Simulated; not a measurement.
# Ga4CaBaO8, a composed functional: a self-consistent calculation at fixed positions

Program: an electronic-structure code (development build), plane waves with its own PAW datasets. The cell is a slab in vacuum. It was generated, and needn't be a real material.

## Input

Lengths are in Å, energies in eV and positions fractional. Keys for the starting density, mixing and convergence are left out.

```yaml
crystal:
  lattice:
    - [5.073866, 0.0, 0.0]
    - [2.652532, 6.033945, 0.0]
    - [0.0, 0.0, 22.23994217]
  atoms:
    - { symbol: Ga, position: [0.446685, 0.067649, 0.46176303] }
    - { symbol: Ga, position: [0.055525, 0.842742, 0.49173546] }
    - { symbol: Ga, position: [0.25962, 0.471109, 0.58583489] }
    - { symbol: Ga, position: [0.271417, 0.457016, 0.38219524] }
    - { symbol: Ca, position: [0.734153, 0.452332, 0.48106757] }
    - { symbol: Ba, position: [0.556959, 0.902599, 0.61780476] }
    - { symbol: O, position: [0.114215, 0.083941, 0.4718834] }
    - { symbol: O, position: [0.713886, 0.817937, 0.49562084] }
    - { symbol: O, position: [0.921687, 0.45545, 0.58466211] }
    - { symbol: O, position: [0.888436, 0.456253, 0.38258662] }
    - { symbol: O, position: [0.293412, 0.62941, 0.43271192] }
    - { symbol: O, position: [0.477165, 0.253093, 0.52882298] }
    - { symbol: O, position: [0.502753, 0.194064, 0.40074136] }
    - { symbol: O, position: [0.232078, 0.724049, 0.57495407] }
kpoints:
  mp_grid: { grid: [4, 3, 1], shift: [0.0, 0.0, 0.0] }
magnetization:
  spin_polarized: false
scf:
  occupations: { method: fermi_dirac }
  lower_state_search: "off"
hamiltonian:
  pseudopotentials: { kind: paw }
  xc: { exchange: pbe, correlation: none }
efield:
  axis: 3
  dipole_correction: true
basis:
  ecutwfc: 420
```

## Result

- Free energy: -27110.7834 eV per cell, -1936.4845 eV per atom (its zero depends on the PAW datasets)
- Energy extrapolated to zero smearing: -27110.7011 eV per cell
- Valence electrons: 120
- k-points at the start of the run: 7
- Spin: not polarised

Electrons near each atom are the smooth valence density's integral over a sphere (radii in Å: Ga 1.40, Ca 1.40, Ba 1.40, O 0.95). The spheres may overlap, only waves up to 11 Å⁻¹ are summed, and the values aren't ionic charges.

| Atom | Electrons |
|---|---|
| Ga 1 | 14.23 |
| Ga 2 | 13.04 |
| Ga 3 | 13.69 |
| Ga 4 | 13.63 |
| Ca 5 | 8.54 |
| Ba 6 | 7.30 |
| O 7 | 5.88 |
| O 8 | 5.78 |
| O 9 | 5.62 |
| O 10 | 5.47 |
| O 11 | 5.85 |
| O 12 | 5.68 |
| O 13 | 5.87 |
| O 14 | 5.83 |

Long-wave Fourier components of the smooth valence density, as the integral over the cell of the density times exp(-iG·r), in electrons:

| h k l | d, Å | Re | Im |
|---|---|---|---|
| 0 0 1 | 22.240 | -106 | -4.90 |
| 0 0 2 | 11.120 | 70.3 | 8.07 |
| 0 0 3 | 7.413 | -29.4 | -8.45 |
| 0 1 0 | 6.034 | -14.3 | -0.91 |
| 0 1 1 | 5.823 | 1.30 | 3.33 |
| 0 1 -1 | 5.823 | 17.5 | -3.47 |
| 0 0 4 | 5.560 | -1.03 | 6.81 |
| 0 1 2 | 5.303 | 15.1 | 0.82 |
| 0 1 -2 | 5.303 | -8.64 | 4.34 |
| 1 1 0 | 4.709 | -10.8 | 22.1 |
| 0 1 3 | 4.680 | -27.6 | -11.6 |
| 0 1 -3 | 4.680 | -8.34 | 0.48 |
| 1 0 0 | 4.645 | -8.12 | -22.2 |
| 1 1 1 | 4.607 | 10.4 | -19.2 |

This state isn't known to be the ground state.
